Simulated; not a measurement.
# NaGa5, r2SCAN: a self-consistent calculation at fixed positions

Program: an electronic-structure code (development build), plane waves with its own PAW datasets. The cell is a known structure type with other elements put in, at an estimated volume. It was generated, and needn't be a real material.

## Input

Lengths are in Å, energies in eV and positions fractional. Keys for the starting density, mixing and convergence are left out.

```yaml
crystal:
  lattice:
    - [5.394654, 0.0, 0.0]
    - [-2.697327, 4.671913, 0.0]
    - [0.0, 0.0, 4.395973]
  atoms:
    - { symbol: Na, position: [0.0, 0.0, 0.0] }
    - { symbol: Ga, position: [0.3333, 0.6667, 0.0] }
    - { symbol: Ga, position: [0.6666, 0.3333, 0.0] }
    - { symbol: Ga, position: [0.5, 0.0, 0.5] }
    - { symbol: Ga, position: [0.5, 0.5, 0.5] }
    - { symbol: Ga, position: [0.0, 0.5, 0.5] }
kpoints:
  mp_grid: { grid: [4, 4, 4], shift: [0.0, 0.0, 0.0] }
magnetization:
  spin_polarized: false
scf:
  occupations: { method: fermi_dirac, width: 0.0484 }
  lower_state_search: "off"
hamiltonian:
  pseudopotentials: { kind: paw }
  xc: r2scan
basis:
  ecutwfc: 500
```

## Result

- Free energy: -20439.8980 eV per cell, -3406.6497 eV per atom (its zero depends on the PAW datasets)
- Energy extrapolated to zero smearing: -20439.8913 eV per cell
- Valence electrons: 74
- k-points at the start of the run: 21
- Spin: not polarised

Electrons near each atom are the smooth valence density's integral over a sphere (radii in Å: Na 1.40, Ga 1.40). The spheres may overlap, only waves up to 11 Å⁻¹ are summed, and the values aren't ionic charges.

| Atom | Electrons |
|---|---|
| Na 1 | 8.23 |
| Ga 2 | 12.07 |
| Ga 3 | 12.07 |
| Ga 4 | 12.13 |
| Ga 5 | 12.13 |
| Ga 6 | 12.13 |

Long-wave Fourier components of the smooth valence density, as its integral over the cell times exp(-iG·r), in electrons:

| h k l | d, Å | Re | Im |
|---|---|---|---|
| 0 1 0 | 4.672 | -14.2 | 0.00 |
| 1 0 0 | 4.672 | -14.2 | 0.00 |
| 1 -1 0 | 4.672 | -14.2 | 0.00 |
| 0 0 1 | 4.396 | -3.22 | 0.00 |
| 0 1 1 | 3.201 | 6.79 | 0.00 |
| 0 1 -1 | 3.201 | 6.79 | 0.00 |
| 1 0 1 | 3.201 | 6.78 | 0.00 |
| 1 0 -1 | 3.201 | 6.78 | 0.00 |
| 1 -1 1 | 3.201 | 6.78 | 0.00 |
| 1 -1 -1 | 3.201 | 6.78 | 0.00 |
| 1 1 0 | 2.697 | 14.8 | 0.01 |
| 1 -2 0 | 2.697 | 14.8 | 0.01 |
| 2 -1 0 | 2.697 | 14.8 | 0.01 |
| 0 2 0 | 2.336 | 21.4 | 0.00 |

This state isn't known to be the ground state.
